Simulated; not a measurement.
# Cd2Lu4S8, r2SCAN: a self-consistent calculation at fixed positions

Program: an electronic-structure code (development build), plane waves with its own PAW datasets. The cell is a known structure type with other elements put in, at an estimated volume. It was generated, and needn't be a real material.

## Input

Lengths are in Å, energies in eV and positions fractional. Keys for the starting density, mixing and convergence are left out.

```yaml
crystal:
  lattice:
    - [0.0, 5.564221, 5.564221]
    - [5.564221, 0.0, 5.564221]
    - [5.564221, 5.564221, 0.0]
  atoms:
    - { symbol: Cd, position: [0.0, 0.0, 0.0] }
    - { symbol: Cd, position: [0.25, 0.25, 0.25] }
    - { symbol: Lu, position: [0.625, 0.625, 0.625] }
    - { symbol: Lu, position: [0.125, 0.625, 0.625] }
    - { symbol: Lu, position: [0.625, 0.625, 0.125] }
    - { symbol: Lu, position: [0.625, 0.125, 0.625] }
    - { symbol: S, position: [0.373, 0.373, 0.373] }
    - { symbol: S, position: [0.369, 0.877, 0.877] }
    - { symbol: S, position: [0.373, 0.373, 0.881] }
    - { symbol: S, position: [0.877, 0.369, 0.877] }
    - { symbol: S, position: [0.881, 0.373, 0.373] }
    - { symbol: S, position: [0.877, 0.877, 0.877] }
    - { symbol: S, position: [0.373, 0.881, 0.373] }
    - { symbol: S, position: [0.877, 0.877, 0.369] }
kpoints:
  mp_grid: { grid: [3, 3, 3], shift: [0.0, 0.0, 0.0] }
magnetization:
  spin_polarized: false
scf:
  occupations: { method: gaussian, width: 0.0652 }
  lower_state_search: "off"
hamiltonian:
  pseudopotentials: { kind: paw }
  xc: r2scan
basis:
  ecutwfc: 500
```

## Result

- Free energy: -82782.1400 eV per cell, -5913.0100 eV per atom (its zero depends on the PAW datasets)
- Energy extrapolated to zero smearing: -82782.1400 eV per cell
- Valence electrons: 188
- k-points at the start of the run: 4
- Spin: not polarised

Electrons near each atom are the smooth valence density's integral over a sphere (radii in Å: Cd 1.40, Lu 1.40, S 1.32). The spheres may overlap, only waves up to 11 Å⁻¹ are summed, and the values aren't ionic charges.

| Atom | Electrons |
|---|---|
| Cd 1 | 19.00 |
| Cd 2 | 19.00 |
| Lu 3 | 22.68 |
| Lu 4 | 22.68 |
| Lu 5 | 22.68 |
| Lu 6 | 22.68 |
| S 7 | 5.44 |
| S 8 | 5.44 |
| S 9 | 5.44 |
| S 10 | 5.44 |
| S 11 | 5.44 |
| S 12 | 5.44 |
| S 13 | 5.44 |
| S 14 | 5.44 |

Long-wave Fourier components of the smooth valence density, as its integral over the cell times exp(-iG·r), in electrons:

| h k l | d, Å | Re | Im |
|---|---|---|---|
| 0 0 1 | 6.425 | -13.2 | 13.2 |
| 0 1 0 | 6.425 | -13.2 | 13.2 |
| 1 0 0 | 6.425 | -13.2 | 13.2 |
| 1 1 1 | 6.425 | -13.2 | -13.2 |
| 0 1 -1 | 3.934 | 30.9 | 0.00 |
| 1 0 -1 | 3.934 | 30.9 | 0.00 |
| 1 1 2 | 3.934 | 30.9 | 0.00 |
| 1 -1 0 | 3.934 | 30.9 | 0.00 |
| 1 2 1 | 3.934 | 30.9 | 0.00 |
| 2 1 1 | 3.934 | 30.9 | 0.00 |
| 1 1 -1 | 3.355 | 40.2 | -40.2 |
| 1 2 0 | 3.355 | 40.2 | 40.2 |
| 2 1 0 | 3.355 | 40.2 | 40.2 |
| 2 2 1 | 3.355 | 40.2 | -40.2 |

This state isn't known to be the ground state.
